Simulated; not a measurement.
# PtF6Rb2, a composed functional: a self-consistent calculation at fixed positions

Program: an electronic-structure code (development build), plane waves with its own PAW datasets. The cell is a known structure type with other elements put in, then strained and with its atoms displaced. It was generated, and needn't be a real material.

## Input

Lengths are in Å, energies in eV and positions fractional. Keys for the starting density, mixing and convergence are left out.

```yaml
crystal:
  lattice:
    - [3.015584, 5.235673, 0.005655]
    - [-3.034318, 5.246489, 0.004263]
    - [0.001096, 0.004508, 4.76016]
  atoms:
    - { symbol: Pt, position: [0.009784, 0.992995, 0.012465] }
    - { symbol: F, position: [0.323649, 0.824241, 0.211238] }
    - { symbol: F, position: [0.83394, 0.315009, 0.203975] }
    - { symbol: F, position: [0.832704, 0.856068, 0.226299] }
    - { symbol: F, position: [0.153854, 0.140906, 0.753005] }
    - { symbol: F, position: [0.149955, 0.693695, 0.739324] }
    - { symbol: F, position: [0.664693, 0.17298, 0.76782] }
    - { symbol: Rb, position: [0.330935, 0.339028, 0.295653] }
    - { symbol: Rb, position: [0.67564, 0.661439, 0.708379] }
kpoints:
  mp_grid: { grid: [4, 4, 4], shift: [0.0, 0.5, 0.5] }
magnetization:
  spin_polarized: false
scf:
  occupations: { method: fermi_dirac }
  lower_state_search: "off"
hamiltonian:
  pseudopotentials: { kind: paw }
  xc: { exchange: { pbe: 0.57, b88: 0.43 }, correlation: lda }
basis:
  ecutwfc: 420
```

## Result

- Free energy: -24174.3033 eV per cell, -2686.0337 eV per atom (its zero depends on the PAW datasets)
- Energy extrapolated to zero smearing: -24174.3033 eV per cell
- Valence electrons: 78
- k-points at the start of the run: 32
- Spin: not polarised

Electrons near each atom are the smooth valence density's integral over a sphere (radii in Å: Pt 1.40, F 0.96, Rb 1.40). The spheres may overlap, only waves up to 11 Å⁻¹ are summed, and the values aren't ionic charges.

| Atom | Electrons |
|---|---|
| Pt 1 | 17.36 |
| F 2 | 6.74 |
| F 3 | 6.73 |
| F 4 | 6.73 |
| F 5 | 6.71 |
| F 6 | 6.68 |
| F 7 | 6.66 |
| Rb 8 | 7.46 |
| Rb 9 | 7.46 |

Long-wave Fourier components of the smooth valence density, as its integral over the cell times exp(-iG·r), in electrons:

| h k l | d, Å | Re | Im |
|---|---|---|---|
| 0 1 0 | 5.248 | 16.9 | 0.89 |
| 1 1 0 | 5.241 | 18.6 | 0.24 |
| 1 0 0 | 5.232 | 16.2 | -0.32 |
| 0 0 1 | 4.760 | 15.4 | -0.48 |
| 1 1 1 | 3.527 | 15.2 | -2.90 |
| 0 1 1 | 3.527 | 14.9 | -0.47 |
| 0 1 -1 | 3.525 | 13.7 | 0.45 |
| 1 0 1 | 3.523 | 14.1 | 0.90 |
| 1 1 -1 | 3.520 | 14.5 | -0.88 |
| 1 0 -1 | 3.518 | 12.4 | 1.24 |
| 1 2 0 | 3.030 | 8.93 | 0.08 |
| 1 -1 0 | 3.025 | 8.18 | -2.09 |
| 2 1 0 | 3.021 | 8.39 | -2.31 |
| 0 2 0 | 2.624 | -9.16 | 1.11 |

This state isn't known to be the ground state.
